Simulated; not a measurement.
# Rh2As4, HSE06: a self-consistent calculation at fixed positions

Program: an electronic-structure code (development build), plane waves with its own PAW datasets. The cell is a known structure type with other elements put in, then strained and with its atoms displaced. It was generated, and needn't be a real material.

## Input

Lengths are in Å, energies in eV and positions fractional. Keys for the starting density, mixing and convergence are left out.

```yaml
crystal:
  lattice:
    - [5.39199, -0.016697, 0.006256]
    - [-0.019289, 6.031142, -0.034786]
    - [0.003573, -0.017199, 2.990008]
  atoms:
    - { symbol: Rh, position: [0.996101, 0.984055, 0.02636] }
    - { symbol: Rh, position: [0.48725, 0.495826, 0.500631] }
    - { symbol: As, position: [0.159138, 0.386061, 0.001206] }
    - { symbol: As, position: [0.85171, 0.644776, 0.004676] }
    - { symbol: As, position: [0.657766, 0.136613, 0.531633] }
    - { symbol: As, position: [0.346045, 0.883088, 0.494863] }
kpoints:
  mp_grid: { grid: [2, 2, 4], shift: [0, 0, 0] }
magnetization:
  spin_polarized: false
scf:
  occupations: { method: fermi_dirac }
hamiltonian:
  pseudopotentials: { kind: paw }
  xc: hse06
basis:
  ecutwfc: 420
```

## Result

The hybrid ran on the mesh above. Its free energy and density were then corrected to a 4×3×6 mesh, by adding the change that a PBE run showed between the two meshes.

- Free energy: -32241.0423 eV per cell, -5373.5070 eV per atom (its zero depends on the PAW datasets)
- Valence electrons: 94
- k-points at the start of the run: 12
- Spin: not polarised

Electrons near each atom are the smooth valence density's integral over a sphere (radii in Å: Rh 1.40, As 1.40). The spheres may overlap, only waves up to 11 Å⁻¹ are summed, and the values aren't ionic charges.

| Atom | Electrons |
|---|---|
| Rh 1 | 16.76 |
| Rh 2 | 16.66 |
| As 3 | 14.40 |
| As 4 | 14.51 |
| As 5 | 14.38 |
| As 6 | 14.38 |

Long-wave Fourier components of the smooth valence density, as the integral over the cell of the density times exp(-iG·r), in electrons:

| h k l | d, Å | Re | Im |
|---|---|---|---|
| 0 1 0 | 6.031 | 0.28 | 1.73 |
| 1 0 0 | 5.392 | 0.33 | -1.16 |
| 1 -1 0 | 4.032 | 7.84 | -1.13 |
| 1 1 0 | 4.007 | 7.66 | 5.69 |
| 0 2 0 | 3.015 | 19.8 | 3.04 |
| 0 0 1 | 2.990 | 0.07 | -0.46 |
| 2 0 0 | 2.696 | 5.77 | 2.68 |
| 0 1 -1 | 2.691 | -8.24 | 3.57 |
| 0 1 1 | 2.667 | -4.43 | 2.67 |
| 1 -2 0 | 2.639 | -30.3 | -6.09 |
| 1 2 0 | 2.625 | 29.0 | -4.42 |
| 1 0 1 | 2.617 | 37.6 | -1.94 |
| 1 0 -1 | 2.612 | 40.6 | 3.28 |
| 2 -1 0 | 2.467 | 23.0 | -0.95 |

This state isn't known to be the ground state.
